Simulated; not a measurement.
# V2N2, PBE: a self-consistent calculation at fixed positions

Program: an electronic-structure code (development build), plane waves with its own PAW datasets. The cell is a known structure type with other elements put in, at an estimated volume. It was generated, and needn't be a real material.

## Input

Lengths are in Å, energies in eV and positions fractional. Keys for the starting density, mixing and convergence are left out.

```yaml
crystal:
  lattice:
    - [4.369063, 2.1845315, 2.1845315]
    - [2.1845315, 4.369063, 2.1845315]
    - [2.1845315, 2.1845315, 4.369063]
  atoms:
    - { symbol: V, position: [0.0, 0.0, 0.0], spin: 2.0 }
    - { symbol: V, position: [0.5, 0.5, 0.5], spin: -2.0 }
    - { symbol: "N", position: [0.25, 0.25, 0.25] }
    - { symbol: "N", position: [0.75, 0.75, 0.75] }
kpoints:
  mp_grid: { grid: [7, 7, 7], shift: [0.0, 0.0, 0.0] }
magnetization:
  spin_polarized: true
scf:
  occupations: { method: fermi_dirac }
hamiltonian:
  pseudopotentials: { kind: paw }
  xc: pbe
basis:
  ecutwfc: 420
```

## Result

- Free energy: -6595.9611 eV per cell, -1648.9903 eV per atom (its zero depends on the PAW datasets)
- Energy extrapolated to zero smearing: -6595.8915 eV per cell
- Valence electrons: 36
- k-points at the start of the run: 44
- Spin: collinear
- Total spin moment of the cell: about 0.0 μB

Electrons near each atom are the smooth valence density's integral over a sphere (radii in Å: V 1.40, N 1.02). The spheres may overlap, only waves up to 11 Å⁻¹ are summed, and the values aren't ionic charges. The spin moments are the program's own, from other spheres that don't overlap.

| Atom | Electrons | Spin moment, μB |
|---|---|---|
| V 1 | 12.34 | 1.17 |
| V 2 | 12.34 | -1.17 |
| N 3 | 4.87 | 0.00 |
| N 4 | 4.87 | 0.00 |

Long-wave Fourier components of the smooth valence density, as its integral over the cell times exp(-iG·r), in electrons:

| h k l | d, Å | Re | Im |
|---|---|---|---|
| 0 1 1 | 2.522 | 8.67 | 0.00 |
| 2 2 2 | 2.522 | 8.70 | 0.00 |
| 1 0 1 | 2.522 | 8.67 | 0.00 |
| 1 1 0 | 2.522 | 8.67 | 0.00 |
| 1 2 1 | 2.184 | 17.3 | 0.00 |
| 1 1 2 | 2.184 | 17.3 | 0.00 |
| 2 1 1 | 2.184 | 17.3 | 0.00 |
| 2 3 3 | 1.545 | 10.1 | 0.00 |
| 0 1 -1 | 1.545 | 10.1 | 0.00 |
| 1 0 -1 | 1.545 | 10.1 | 0.00 |
| 1 -1 0 | 1.545 | 10.1 | 0.00 |
| 3 2 3 | 1.545 | 10.1 | 0.00 |
| 3 3 2 | 1.545 | 10.1 | 0.00 |
| 1 2 3 | 1.317 | 4.45 | 0.00 |

This state isn't known to be the ground state.
